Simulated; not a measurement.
# ErS, PBE: a self-consistent calculation at fixed positions

Program: an electronic-structure code (development build), plane waves with its own PAW datasets. The cell is a known structure type with other elements put in, then strained and with its atoms displaced. It was generated, and needn't be a real material.

## Input

Lengths are in Å, energies in eV and positions fractional. Keys for the starting density, mixing and convergence are left out.

```yaml
crystal:
  lattice:
    - [0.009229, 2.688347, 2.670636]
    - [2.678319, 0.008619, 2.671247]
    - [2.687653, 2.698291, -0.000715]
  atoms:
    - { symbol: Er, position: [0.521222, 0.500411, 0.432321] }
    - { symbol: S, position: [0.98275, 0.950962, 0.000825] }
kpoints:
  mp_grid: { grid: [6, 6, 6], shift: [0.5, 0.0, 0.5] }
magnetization:
  spin_polarized: false
scf:
  occupations: { method: fermi_dirac }
  lower_state_search: "off"
hamiltonian:
  pseudopotentials: { kind: paw }
  xc: pbe
basis:
  ecutwfc: 420
```

## Result

- Free energy: -12992.1263 eV per cell, -6496.0632 eV per atom (its zero depends on the PAW datasets)
- Energy extrapolated to zero smearing: -12991.8778 eV per cell
- Valence electrons: 28
- k-points at the start of the run: 108
- Spin: not polarised

Electrons near each atom are the smooth valence density's integral over a sphere (radii in Å: Er 1.40, S 1.32). The spheres may overlap, only waves up to 11 Å⁻¹ are summed, and the values aren't ionic charges.

| Atom | Electrons |
|---|---|
| Er 1 | 20.25 |
| S 2 | 5.62 |

Long-wave Fourier components of the smooth valence density, as its integral over the cell times exp(-iG·r), in electrons:

| h k l | d, Å | Re | Im |
|---|---|---|---|
| 0 0 1 | 3.102 | -10.7 | -6.19 |
| 1 1 1 | 3.101 | -11.7 | -3.11 |
| 0 1 0 | 3.087 | -12.2 | 0.91 |
| 1 0 0 | 3.087 | -11.9 | 2.30 |
| 1 0 1 | 2.689 | 15.1 | 4.11 |
| 0 1 1 | 2.678 | 14.4 | 6.17 |
| 1 1 0 | 2.671 | 15.3 | -0.94 |
| 1 1 2 | 1.904 | 7.88 | 6.57 |
| 0 1 -1 | 1.896 | 9.31 | -3.78 |
| 2 1 1 | 1.895 | 9.99 | 1.79 |
| 1 0 -1 | 1.891 | 8.71 | -4.99 |
| 1 2 1 | 1.891 | 9.61 | 3.11 |
| 1 -1 0 | 1.891 | 10.1 | -1.37 |
| 1 0 2 | 1.623 | -5.68 | -5.07 |

This state isn't known to be the ground state.
